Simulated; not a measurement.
# SrAu5, PBE with spin-orbit coupling: a self-consistent calculation at fixed positions

Program: an electronic-structure code (development build), plane waves with its own PAW datasets. The cell is strained, with displaced atoms. It was generated, and needn't be a real material.

## Input

Lengths are in Å, energies in eV and positions fractional. Keys for the starting density, mixing and convergence are left out.

```yaml
crystal:
  lattice:
    - [2.923166, 4.922324, -0.109956]
    - [-2.527221, 4.693725, -0.019086]
    - [-0.074543, -0.061116, 4.642671]
  atoms:
    - { symbol: Sr, position: [0.051566, 0.961983, 0.969029] }
    - { symbol: Au, position: [0.336715, 0.338632, 0.98769] }
    - { symbol: Au, position: [0.660132, 0.648488, 0.99208] }
    - { symbol: Au, position: [0.515691, 0.487265, 0.525824] }
    - { symbol: Au, position: [0.510073, 0.998272, 0.514453] }
    - { symbol: Au, position: [0.994926, 0.511615, 0.515036] }
kpoints:
  mp_grid: { grid: [4, 4, 4], shift: [0.0, 0.5, 0.0] }
magnetization:
  noncollinear: true
  spin_orbit: true
scf:
  occupations: { method: methfessel_paxton, width: 0.0689 }
hamiltonian:
  pseudopotentials: { kind: paw_fr }
  xc: pbe
basis:
  ecutwfc: 420
```

## Result

- Free energy: -69480.7748 eV per cell, -11580.1291 eV per atom (its zero depends on the PAW datasets)
- Energy extrapolated to zero smearing: -69480.7748 eV per cell
- Valence electrons: 105
- k-points at the start of the run: 32
- Spin: spinor wavefunctions, with every site's spin moment under 0.01 μB

Electrons near each atom are the smooth valence density's integral over a sphere (radii in Å: Sr 1.40, Au 1.40). The spheres may overlap, only waves up to 11 Å⁻¹ are summed, and the values aren't ionic charges.

| Atom | Electrons |
|---|---|
| Sr 1 | 8.08 |
| Au 2 | 17.95 |
| Au 3 | 17.96 |
| Au 4 | 18.02 |
| Au 5 | 18.03 |
| Au 6 | 17.92 |

Long-wave Fourier components of the smooth valence density, as the integral over the cell of the density times exp(-iG·r), in electrons:

| h k l | d, Å | Re | Im |
|---|---|---|---|
| 1 0 0 | 4.904 | -25.4 | 0.60 |
| 1 1 0 | 4.794 | -21.2 | -0.06 |
| 0 0 1 | 4.640 | -8.32 | 8.59 |
| 0 1 0 | 4.569 | -25.8 | 0.98 |
| 1 0 -1 | 3.441 | 3.72 | -2.39 |
| 1 1 -1 | 3.376 | 7.89 | -2.00 |
| 1 0 1 | 3.304 | 4.19 | -6.05 |
| 1 1 1 | 3.294 | 7.18 | -1.88 |
| 0 1 1 | 3.279 | 3.19 | -1.42 |
| 0 1 -1 | 3.232 | 2.85 | 2.55 |
| 2 1 0 | 2.860 | 14.8 | -0.23 |
| 1 -1 0 | 2.717 | 13.8 | -4.97 |
| 1 2 0 | 2.661 | 13.7 | 1.06 |
| 2 1 -1 | 2.477 | 31.4 | -0.58 |

This state isn't known to be the ground state.
